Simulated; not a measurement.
# Ga4S6, PBE: a self-consistent calculation at fixed positions

Program: an electronic-structure code (development build), plane waves with its own PAW datasets. The cell is strained, with displaced atoms. It was generated, and needn't be a real material.

## Input

Lengths are in Å, energies in eV and positions fractional. Keys for the starting density, mixing and convergence are left out.

```yaml
crystal:
  lattice:
    - [0.010794, 6.24807, -0.024616]
    - [5.455428, -3.114662, 0.02]
    - [3.564958, 0.029258, -5.884478]
  atoms:
    - { symbol: Ga, position: [0.478836, 0.077633, 0.860107] }
    - { symbol: Ga, position: [0.651997, 0.117372, 0.398053] }
    - { symbol: Ga, position: [0.196707, 0.435381, 0.901888] }
    - { symbol: Ga, position: [0.307244, 0.454602, 0.356381] }
    - { symbol: S, position: [0.072155, 0.039202, 0.013063] }
    - { symbol: S, position: [0.927309, 0.04696, 0.49097] }
    - { symbol: S, position: [0.221957, 0.653568, 0.505896] }
    - { symbol: S, position: [0.41985, 0.670623, 0.008443] }
    - { symbol: S, position: [0.829199, 0.425697, 0.95652] }
    - { symbol: S, position: [0.580265, 0.340215, 0.497855] }
kpoints:
  mp_grid: { grid: [4, 4, 3], shift: [0.0, 0.5, 0.0] }
magnetization:
  spin_polarized: false
scf:
  occupations: { method: fermi_dirac }
  lower_state_search: "off"
hamiltonian:
  pseudopotentials: { kind: paw }
  xc: pbe
basis:
  ecutwfc: 420
```

## Result

- Free energy: -20545.3858 eV per cell, -2054.5386 eV per atom (its zero depends on the PAW datasets)
- Energy extrapolated to zero smearing: -20545.3857 eV per cell
- Valence electrons: 88
- k-points at the start of the run: 24
- Spin: not polarised

Electrons near each atom are the smooth valence density's integral over a sphere (radii in Å: Ga 1.40, S 1.32). The spheres may overlap, only waves up to 11 Å⁻¹ are summed, and the values aren't ionic charges.

| Atom | Electrons |
|---|---|
| Ga 1 | 12.30 |
| Ga 2 | 12.67 |
| Ga 3 | 13.28 |
| Ga 4 | 12.84 |
| S 5 | 5.54 |
| S 6 | 5.59 |
| S 7 | 5.40 |
| S 8 | 6.08 |
| S 9 | 5.29 |
| S 10 | 5.74 |

Long-wave Fourier components of the smooth valence density, as its integral over the cell times exp(-iG·r), in electrons:

| h k l | d, Å | Re | Im |
|---|---|---|---|
| 0 0 1 | 5.889 | 0.20 | 0.10 |
| 1 -1 0 | 5.197 | -12.1 | 17.4 |
| 0 1 1 | 5.196 | -3.05 | 6.64 |
| 1 0 0 | 5.192 | -14.1 | -13.7 |
| 0 1 0 | 4.675 | -4.92 | -20.3 |
| 1 0 1 | 4.626 | 7.96 | -9.25 |
| 1 -1 -1 | 4.588 | -6.79 | 4.65 |
| 1 -1 1 | 3.446 | 7.20 | -7.41 |
| 1 0 -1 | 3.427 | 0.90 | -9.73 |
| 0 1 2 | 3.410 | 16.3 | -5.38 |
| 1 1 1 | 3.150 | -8.03 | -27.5 |
| 1 -2 -1 | 3.140 | 2.96 | -16.7 |
| 2 -1 0 | 3.124 | 31.1 | -6.57 |
| 0 1 -1 | 2.986 | -2.24 | -0.98 |

This state isn't known to be the ground state.
